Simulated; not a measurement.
# Bi2O4Br2Sr2, PBE: a self-consistent calculation at fixed positions

Program: an electronic-structure code (development build), plane waves with its own PAW datasets. The cell is strained, with displaced atoms. It was generated, and needn't be a real material.

## Input

Lengths are in Å, energies in eV and positions fractional. Keys for the starting density, mixing and convergence are left out.

```yaml
crystal:
  lattice:
    - [5.9229, 0.038944, 0.018517]
    - [2.918153, -6.430678, -0.041794]
    - [-0.018126, -0.044951, -5.89694]
  atoms:
    - { symbol: Bi, position: [0.085881, 0.841835, 0.757225] }
    - { symbol: Bi, position: [0.914715, 0.157813, 0.251517] }
    - { symbol: O, position: [0.257423, 0.997736, 0.000942] }
    - { symbol: O, position: [0.754872, 0.003063, 0.487048] }
    - { symbol: O, position: [0.73993, 0.004682, 8.4e-05] }
    - { symbol: O, position: [0.248421, 0.005736, 0.509024] }
    - { symbol: Br, position: [0.746752, 0.502311, 0.746048] }
    - { symbol: Br, position: [0.248767, 0.498233, 0.254025] }
    - { symbol: Sr, position: [0.395413, 0.215585, 0.759834] }
    - { symbol: Sr, position: [0.586807, 0.799343, 0.248671] }
kpoints:
  mp_grid: { grid: [4, 3, 3], shift: [0.0, 0.0, 0.0] }
magnetization:
  spin_polarized: false
scf:
  occupations: { method: tetrahedron }
  lower_state_search: "off"
hamiltonian:
  pseudopotentials: { kind: paw }
  xc: pbe
basis:
  ecutwfc: 420
```

## Result

- Free energy: -39726.5581 eV per cell, -3972.6558 eV per atom (its zero depends on the PAW datasets)
- Valence electrons: 88
- k-points at the start of the run: 19
- Spin: not polarised

Electrons near each atom are the smooth valence density's integral over a sphere (radii in Å: Bi 1.40, O 0.95, Br 1.40, Sr 1.40). The spheres may overlap, only waves up to 11 Å⁻¹ are summed, and the values aren't ionic charges.

| Atom | Electrons |
|---|---|
| Bi 1 | 12.60 |
| Bi 2 | 12.64 |
| O 3 | 5.62 |
| O 4 | 5.60 |
| O 5 | 5.60 |
| O 6 | 5.60 |
| Br 7 | 6.07 |
| Br 8 | 6.07 |
| Sr 9 | 8.06 |
| Sr 10 | 8.09 |

Long-wave Fourier components of the smooth valence density, as the integral over the cell of the density times exp(-iG·r), in electrons:

| h k l | d, Å | Re | Im |
|---|---|---|---|
| 0 1 0 | 6.449 | 29.3 | -0.57 |
| 0 0 1 | 5.896 | 0.72 | -0.22 |
| 1 0 0 | 5.409 | 7.45 | -0.71 |
| 1 1 0 | 5.355 | 9.41 | -0.14 |
| 0 1 1 | 4.386 | -4.59 | -0.44 |
| 0 1 -1 | 4.319 | 5.71 | 1.13 |
| 1 0 -1 | 4.010 | -9.96 | -0.70 |
| 1 1 1 | 3.966 | -7.81 | 0.48 |
| 1 1 -1 | 3.962 | 6.88 | 0.44 |
| 1 0 1 | 3.962 | 8.29 | -0.23 |
| 1 -1 0 | 3.501 | 3.83 | 0.38 |
| 1 2 0 | 3.458 | 6.67 | -0.20 |
| 0 2 0 | 3.225 | 9.79 | 0.13 |
| 1 -1 -1 | 3.032 | -32.1 | -1.62 |

This state isn't known to be the ground state.
